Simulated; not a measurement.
# Ba2PdO3, PBE: a self-consistent calculation at fixed positions

Program: an electronic-structure code (development build), plane waves with its own PAW datasets. The cell is disordered. It was generated, and needn't be a real material.

## Input

Lengths are in Å, energies in eV and positions fractional. Keys for the starting density, mixing and convergence are left out.

```yaml
crystal:
  lattice:
    - [4.838537, -0.240756, 0.493483]
    - [0.466506, 5.207524, -0.522447]
    - [0.138069, -0.084188, 4.399308]
  atoms:
    - { symbol: Ba, position: [0.411458, 0.240184, 0.204336] }
    - { symbol: Ba, position: [0.610554, 0.694911, 0.732782] }
    - { symbol: Pd, position: [0.875666, 0.172145, 0.582878] }
    - { symbol: O, position: [0.815816, 0.867482, 0.230557] }
    - { symbol: O, position: [0.011145, 0.019183, 0.966263] }
    - { symbol: O, position: [0.917335, 0.407143, 0.132646] }
kpoints:
  mp_grid: { grid: [4, 4, 4], shift: [0.0, 0.5, 0.5] }
magnetization:
  spin_polarized: false
scf:
  occupations: { method: methfessel_paxton, width: 0.1825 }
  lower_state_search: "off"
hamiltonian:
  pseudopotentials: { kind: paw }
  xc: pbe
basis:
  ecutwfc: 420
```

## Result

- Free energy: -20570.0900 eV per cell, -3428.3483 eV per atom (its zero depends on the PAW datasets)
- Energy extrapolated to zero smearing: -20570.0881 eV per cell
- Valence electrons: 56
- k-points at the start of the run: 32
- Spin: not polarised

Electrons near each atom are the smooth valence density's integral over a sphere (radii in Å: Ba 1.40, Pd 1.40, O 0.95). The spheres may overlap, only waves up to 11 Å⁻¹ are summed, and the values aren't ionic charges.

| Atom | Electrons |
|---|---|
| Ba 1 | 7.52 |
| Ba 2 | 7.48 |
| Pd 3 | 17.38 |
| O 4 | 5.53 |
| O 5 | 5.50 |
| O 6 | 5.48 |

Long-wave Fourier components of the smooth valence density, as its integral over the cell times exp(-iG·r), in electrons:

| h k l | d, Å | Re | Im |
|---|---|---|---|
| 0 1 0 | 5.214 | 9.85 | -13.8 |
| 1 0 0 | 4.821 | 12.9 | 18.7 |
| 0 0 1 | 4.331 | -2.18 | -0.62 |
| 1 1 0 | 3.622 | 8.78 | -5.35 |
| 0 1 -1 | 3.549 | -1.75 | 4.20 |
| 1 0 1 | 3.468 | -4.14 | -6.40 |
| 1 -1 0 | 3.462 | 6.43 | 12.6 |
| 0 1 1 | 3.150 | -2.82 | 8.30 |
| 1 0 -1 | 3.022 | 1.69 | -6.88 |
| 1 -1 1 | 2.977 | -3.78 | -10.4 |
| 1 1 1 | 2.806 | 0.85 | 11.0 |
| 1 1 -1 | 2.752 | -14.6 | -9.09 |
| 0 2 0 | 2.607 | -5.24 | -3.66 |
| 1 -1 -1 | 2.495 | 10.5 | -7.92 |

This state isn't known to be the ground state.
